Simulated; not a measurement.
# Br6HfSe4, PBE: a self-consistent calculation at fixed positions

Program: an electronic-structure code (development build), plane waves with its own PAW datasets. The cell is a known structure type with other elements put in, then strained and with its atoms displaced. It was generated, and needn't be a real material.

## Input

Lengths are in Å, energies in eV and positions fractional. Keys for the starting density, mixing and convergence are left out.

```yaml
crystal:
  lattice:
    - [6.878183, -0.004984, 0.006192]
    - [0.630862, 6.913012, 0.001818]
    - [1.979603, 2.043641, 7.475748]
  atoms:
    - { symbol: Br, position: [0.11211, 0.64221, 0.11583] }
    - { symbol: Br, position: [0.874381, 0.350035, 0.885016] }
    - { symbol: Hf, position: [0.987205, 0.007471, 0.006562] }
    - { symbol: Br, position: [0.215751, 0.016882, 0.686637] }
    - { symbol: Br, position: [0.782648, 0.977597, 0.30385] }
    - { symbol: Br, position: [0.249245, 0.14834, 0.0841] }
    - { symbol: Br, position: [0.741808, 0.865417, 0.914565] }
    - { symbol: Se, position: [0.497265, 0.430804, 0.299998] }
    - { symbol: Se, position: [0.499973, 0.585864, 0.716612] }
    - { symbol: Se, position: [0.274505, 0.667589, 0.469825] }
    - { symbol: Se, position: [0.721723, 0.32876, 0.551727] }
kpoints:
  mp_grid: { grid: [3, 3, 3], shift: [0.0, 0.0, 0.0] }
magnetization:
  spin_polarized: false
scf:
  occupations: { method: fermi_dirac }
  lower_state_search: "off"
hamiltonian:
  pseudopotentials: { kind: paw }
  xc: pbe
basis:
  ecutwfc: 420
```

## Result

- Free energy: -54301.2884 eV per cell, -4936.4808 eV per atom (its zero depends on the PAW datasets)
- Energy extrapolated to zero smearing: -54301.2328 eV per cell
- Valence electrons: 132
- k-points at the start of the run: 14
- Spin: not polarised

Electrons near each atom are the smooth valence density's integral over a sphere (radii in Å: Br 1.40, Hf 1.40, Se 1.40). The spheres may overlap, only waves up to 11 Å⁻¹ are summed, and the values aren't ionic charges.

| Atom | Electrons |
|---|---|
| Br 1 | 6.08 |
| Br 2 | 6.15 |
| Hf 3 | 24.35 |
| Br 4 | 6.06 |
| Br 5 | 6.18 |
| Br 6 | 6.18 |
| Br 7 | 6.20 |
| Se 8 | 14.56 |
| Se 9 | 14.53 |
| Se 10 | 14.56 |
| Se 11 | 14.53 |

Long-wave Fourier components of the smooth valence density, as its integral over the cell times exp(-iG·r), in electrons:

| h k l | d, Å | Re | Im |
|---|---|---|---|
| 0 0 1 | 7.474 | 2.97 | 1.22 |
| 0 1 0 | 6.668 | -4.20 | -0.21 |
| 1 0 0 | 6.661 | 0.36 | 1.89 |
| 0 1 1 | 5.793 | 35.7 | -2.57 |
| 1 0 1 | 5.673 | 31.7 | 0.86 |
| 1 1 1 | 4.884 | 11.9 | 1.32 |
| 1 1 0 | 4.768 | 63.8 | 0.49 |
| 1 -1 0 | 4.659 | 25.0 | 4.44 |
| 1 0 -1 | 4.481 | 43.3 | 4.61 |
| 0 1 -1 | 4.428 | 40.3 | -0.22 |
| 1 -1 -1 | 3.993 | 34.5 | 5.85 |
| 1 -1 1 | 3.916 | 27.7 | 0.29 |
| 0 0 2 | 3.737 | 18.5 | -2.64 |
| 0 1 2 | 3.704 | 19.0 | -4.06 |

This state isn't known to be the ground state.
